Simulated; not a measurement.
# Nd2O2Cl2, PBE +U: a self-consistent calculation at fixed positions

Program: an electronic-structure code (development build), plane waves with its own PAW datasets. The cell is strained, with displaced atoms. It was generated, and needn't be a real material.

## Input

Lengths are in Å, energies in eV and positions fractional. Keys for the starting density, mixing and convergence are left out.

```yaml
crystal:
  lattice:
    - [3.970407, 0.004409, -0.017381]
    - [0.004409, 3.969677, 0.009974]
    - [-0.029337, 0.016836, 6.715529]
  atoms:
    - { symbol: Nd, position: [0.020937, 0.465523, 0.193853], spin: 3, spin_axis: [-0.54305, 0.01595, 0.83955] }
    - { symbol: Nd, position: [0.522318, 0.967248, 0.837265], spin: 3, spin_axis: [0.8272, 0.34881, 0.44054] }
    - { symbol: O, position: [0.99279, 0.036018, 0.941727] }
    - { symbol: O, position: [0.44066, 0.534237, 0.022703] }
    - { symbol: Cl, position: [0.98371, 0.528526, 0.657685] }
    - { symbol: Cl, position: [0.424339, 0.950614, 0.378667] }
kpoints:
  mp_grid: { grid: [5, 5, 3], shift: [0.5, 0.5, 0.0] }
magnetization:
  noncollinear: true
  spin_orbit: false
scf:
  occupations: { method: cold, width: 0.0156 }
hamiltonian:
  pseudopotentials: { kind: paw }
  xc: pbe
  hubbard:
    projectors: all-electron-ortho-atomic
    sites: [{ species: Nd, l: f, u_eff: 5.38 }]
basis:
  ecutwfc: 420
```

## Result

- Free energy: -17965.4968 eV per cell, -2994.2495 eV per atom (its zero depends on the PAW datasets)
- Energy extrapolated to zero smearing: -17965.4968 eV per cell
- Valence electrons: 54
- k-points at the start of the run: 75
- Spin: spinor wavefunctions
- Total spin moment of the cell: about (1.0, 1.2, 4.3) μB

Electrons near each atom are the smooth valence density's integral over a sphere (radii in Å: Nd 1.40, O 0.95, Cl 1.28). The spheres may overlap, only waves up to 11 Å⁻¹ are summed, and the values aren't ionic charges. The spin moments are the program's own, under a smooth weight round each atom that overlaps its neighbours', so an atom can show some of a neighbour's spin and they needn't add up to the total.

| Atom | Electrons | Spin moment (x, y, z), μB |
|---|---|---|
| Nd 1 | 11.60 | -1.24, 0.17, 2.53 |
| Nd 2 | 11.87 | 2.13, 0.98, 1.53 |
| O 3 | 5.80 | 0.09, 0.04, 0.07 |
| O 4 | 5.80 | 0.01, 0.02, 0.10 |
| Cl 5 | 6.31 | 0.00, 0.00, 0.00 |
| Cl 6 | 6.29 | 0.00, 0.00, 0.00 |

Eigenvalues of the Hubbard occupation matrices (spin and orbital together):

- Nd 1 4f: 0.00 0.01 0.01 0.01 0.01 0.01 0.02 0.02 0.02 0.02 0.03 1.00 1.00 1.00
- Nd 2 4f: 0.00 0.01 0.01 0.01 0.01 0.02 0.02 0.02 0.02 0.03 0.04 1.00 1.00 1.00

Long-wave Fourier components of the smooth valence density, as its integral over the cell times exp(-iG·r), in electrons:

| h k l | d, Å | Re | Im |
|---|---|---|---|
| 0 0 1 | 6.715 | 13.4 | 1.27 |
| 1 0 0 | 3.970 | 0.87 | -3.30 |
| 0 1 0 | 3.970 | -0.12 | 2.19 |
| 1 0 -1 | 3.431 | 2.97 | 4.79 |
| 0 1 1 | 3.425 | -1.60 | 8.47 |
| 0 1 -1 | 3.410 | 2.52 | -10.6 |
| 1 0 1 | 3.405 | -4.76 | -5.18 |
| 0 0 2 | 3.358 | -2.17 | 4.00 |
| 1 1 0 | 2.810 | -8.86 | -3.07 |
| 1 -1 0 | 2.804 | -9.71 | 6.22 |
| 1 -1 -1 | 2.596 | 5.77 | 4.67 |
| 1 1 -1 | 2.595 | 7.49 | 0.60 |
| 1 1 1 | 2.590 | 4.80 | 1.24 |
| 1 -1 1 | 2.579 | 6.56 | 6.61 |

This state isn't known to be the ground state. An open f shell has many self-consistent states, and a run often ends in a higher one.
